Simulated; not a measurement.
# H2F2CoC2, RPBE: a self-consistent calculation at fixed positions

Program: an electronic-structure code (development build), plane waves with its own PAW datasets. The cell is a known structure type with other elements put in, at an estimated volume. It was generated, and needn't be a real material.

## Input

Lengths are in Å, energies in eV and positions fractional. Keys for the starting density, mixing and convergence are left out.

```yaml
crystal:
  lattice:
    - [1.364724, 2.36377, 0.0]
    - [-1.364724, 2.36377, 0.0]
    - [0.0, 0.0, 28.965244]
  atoms:
    - { symbol: H, position: [0.66667, 0.66666, 0.38513] }
    - { symbol: F, position: [0.66667, 0.66666, 0.41812] }
    - { symbol: Co, position: [0.0, 0.0, 0.45845] }
    - { symbol: F, position: [0.33333, 0.33334, 0.49822] }
    - { symbol: H, position: [0.33333, 0.33334, 0.53131] }
    - { symbol: C, position: [0.0, 0.0, 0.61768] }
    - { symbol: C, position: [0.33333, 0.33334, 0.61769] }
kpoints:
  mp_grid: { grid: [7, 7, 1], shift: [0.0, 0.0, 0.5] }
magnetization:
  spin_polarized: true
  magnetic_field: -302.39
scf:
  occupations: { method: fermi_dirac }
hamiltonian:
  pseudopotentials: { kind: paw }
  xc: rpbe
basis:
  ecutwfc: 420
```

## Result

- Free energy: -7279.7053 eV per cell, -1039.9579 eV per atom (its zero depends on the PAW datasets)
- Energy extrapolated to zero smearing: -7279.6712 eV per cell
- Valence electrons: 41
- k-points at the start of the run: 8
- Spin: collinear
- Total spin moment of the cell: about -1.9 μB

Electrons near each atom are the smooth valence density's integral over a sphere (radii in Å: H 0.66, F 0.96, Co 1.39, C 1.06). The spheres may overlap, only waves up to 11 Å⁻¹ are summed, and the values aren't ionic charges. The spin moments are the program's own, from other spheres that don't overlap.

| Atom | Electrons | Spin moment, μB |
|---|---|---|
| H 1 | 1.04 | 0.00 |
| F 2 | 6.95 | -0.03 |
| Co 3 | 17.56 | -1.70 |
| F 4 | 6.96 | -0.03 |
| H 5 | 1.03 | 0.00 |
| C 6 | 4.08 | -0.02 |
| C 7 | 4.08 | -0.01 |

Long-wave Fourier components of the smooth valence density, as its integral over the cell times exp(-iG·r), in electrons:

| h k l | d, Å | Re | Im |
|---|---|---|---|
| 0 0 1 | 28.965 | -37.0 | -2.98 |
| 0 0 2 | 14.483 | 26.6 | 7.23 |
| 0 0 3 | 9.655 | -14.3 | -12.8 |
| 0 0 4 | 7.241 | 4.24 | 18.3 |
| 0 0 5 | 5.793 | 0.96 | -21.4 |
| 0 0 6 | 4.827 | -1.66 | 20.5 |
| 0 0 7 | 4.138 | 0.12 | -15.7 |
| 0 0 8 | 3.621 | 1.13 | 8.80 |
| 0 0 9 | 3.218 | -0.68 | -2.31 |
| 0 0 10 | 2.897 | -1.32 | -1.72 |
| 0 0 11 | 2.633 | 3.71 | 2.70 |
| 0 0 12 | 2.414 | -5.25 | -1.54 |
| 1 0 0 | 2.364 | 6.92 | -1.46 |
| 0 1 0 | 2.364 | 6.92 | -1.46 |

This state isn't known to be the ground state.
